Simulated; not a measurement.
# NClSr2, PBE: a self-consistent calculation at fixed positions

Program: an electronic-structure code (development build), plane waves with its own PAW datasets. The cell is strained, with displaced atoms. It was generated, and needn't be a real material.

## Input

Lengths are in Å, energies in eV and positions fractional. Keys for the starting density, mixing and convergence are left out.

```yaml
crystal:
  lattice:
    - [1.924644, 3.323854, -0.000594]
    - [-1.933955, 3.329229, 0.007054]
    - [-0.010596, -2.211013, 6.908945]
  atoms:
    - { symbol: "N", position: [0.494285, 0.494801, 0.51268] }
    - { symbol: Cl, position: [0.010493, 0.00571, 0.0029] }
    - { symbol: Sr, position: [0.247273, 0.213532, 0.695863] }
    - { symbol: Sr, position: [0.76969, 0.754198, 0.312794] }
kpoints:
  mp_grid: { grid: [6, 5, 3], shift: [0.0, 0.5, 0.5] }
magnetization:
  spin_polarized: false
scf:
  occupations: { method: fermi_dirac }
  lower_state_search: "off"
hamiltonian:
  pseudopotentials: { kind: paw }
  xc: pbe
basis:
  ecutwfc: 420
```

## Result

- Free energy: -8557.5617 eV per cell, -2139.3904 eV per atom (its zero depends on the PAW datasets)
- Energy extrapolated to zero smearing: -8557.5617 eV per cell
- Valence electrons: 32
- k-points at the start of the run: 46
- Spin: not polarised

Electrons near each atom are the smooth valence density's integral over a sphere (radii in Å: N 1.02, Cl 1.28, Sr 1.40). The spheres may overlap, only waves up to 11 Å⁻¹ are summed, and the values aren't ionic charges.

| Atom | Electrons |
|---|---|
| N 1 | 4.72 |
| Cl 2 | 6.27 |
| Sr 3 | 8.18 |
| Sr 4 | 8.14 |

Long-wave Fourier components of the smooth valence density, as its integral over the cell times exp(-iG·r), in electrons:

| h k l | d, Å | Re | Im |
|---|---|---|---|
| 0 0 1 | 6.911 | -4.76 | 0.46 |
| 0 0 2 | 3.455 | 0.13 | -0.35 |
| 0 1 0 | 3.302 | 1.42 | -0.15 |
| 1 0 0 | 3.290 | 0.81 | -0.46 |
| 1 1 -1 | 3.284 | 1.85 | -0.78 |
| 0 1 -1 | 3.177 | -2.06 | -0.89 |
| 1 0 -1 | 3.176 | -1.99 | 0.50 |
| 1 1 0 | 3.169 | -2.21 | -0.61 |
| 0 1 1 | 2.814 | 14.2 | 0.23 |
| 1 0 1 | 2.801 | 14.3 | -1.03 |
| 1 1 -2 | 2.797 | 13.8 | 1.31 |
| 1 0 -2 | 2.601 | 4.56 | -0.65 |
| 1 1 1 | 2.597 | 3.84 | -0.22 |
| 0 1 -2 | 2.596 | 4.13 | 0.11 |

This state isn't known to be the ground state.
